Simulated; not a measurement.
# Ag2La2Ge4, PBE: a self-consistent calculation at fixed positions

Program: an electronic-structure code (development build), plane waves with its own PAW datasets. The cell is a known structure type with other elements put in, at an estimated volume. It was generated, and needn't be a real material.

## Input

Lengths are in Å, energies in eV and positions fractional. Keys for the starting density, mixing and convergence are left out.

```yaml
crystal:
  lattice:
    - [3.997892, 0.0, 0.0]
    - [0.0, 3.997892, 0.0]
    - [0.0, 0.0, 9.893383]
  atoms:
    - { symbol: Ag, position: [0.75, 0.25, 0.0] }
    - { symbol: Ag, position: [0.25, 0.75, 0.0] }
    - { symbol: La, position: [0.25, 0.25, 0.7651] }
    - { symbol: La, position: [0.75, 0.75, 0.2349] }
    - { symbol: Ge, position: [0.25, 0.25, 0.322] }
    - { symbol: Ge, position: [0.75, 0.75, 0.678] }
    - { symbol: Ge, position: [0.75, 0.25, 0.5] }
    - { symbol: Ge, position: [0.25, 0.75, 0.5] }
kpoints:
  mp_grid: { grid: [5, 5, 2], shift: [0.5, 0.5, 0.0] }
magnetization:
  spin_polarized: false
scf:
  occupations: { method: cold, width: 0.1432 }
  lower_state_search: "off"
hamiltonian:
  pseudopotentials: { kind: paw }
  xc: pbe
basis:
  ecutwfc: 420
```

## Result

- Free energy: -44861.1927 eV per cell, -5607.6491 eV per atom (its zero depends on the PAW datasets)
- Energy extrapolated to zero smearing: -44861.1911 eV per cell
- Valence electrons: 116
- k-points at the start of the run: 12
- Spin: not polarised

Electrons near each atom are the smooth valence density's integral over a sphere (radii in Å: Ag 1.40, La 1.40, Ge 1.40). The spheres may overlap, only waves up to 11 Å⁻¹ are summed, and the values aren't ionic charges.

| Atom | Electrons |
|---|---|
| Ag 1 | 18.15 |
| Ag 2 | 18.15 |
| La 3 | 8.37 |
| La 4 | 8.37 |
| Ge 5 | 13.13 |
| Ge 6 | 13.13 |
| Ge 7 | 13.05 |
| Ge 8 | 13.05 |

Long-wave Fourier components of the smooth valence density, as its integral over the cell times exp(-iG·r), in electrons:

| h k l | d, Å | Re | Im |
|---|---|---|---|
| 0 0 1 | 9.893 | -0.22 | 0.00 |
| 0 0 2 | 4.947 | 27.0 | 0.00 |
| 0 1 1 | 3.707 | -8.52 | 0.00 |
| 0 1 -1 | 3.707 | 8.52 | 0.00 |
| 1 0 1 | 3.707 | -8.52 | 0.00 |
| 1 0 -1 | 3.707 | 8.52 | 0.00 |
| 0 0 3 | 3.298 | 24.1 | 0.00 |
| 0 1 2 | 3.109 | 17.0 | 0.00 |
| 0 1 -2 | 3.109 | -17.0 | 0.00 |
| 1 0 2 | 3.109 | 17.0 | 0.00 |
| 1 0 -2 | 3.109 | -17.0 | 0.00 |
| 1 1 0 | 2.827 | 17.0 | 0.00 |
| 1 -1 0 | 2.827 | -17.0 | 0.00 |
| 1 1 1 | 2.718 | 12.3 | 0.00 |

This state isn't known to be the ground state.
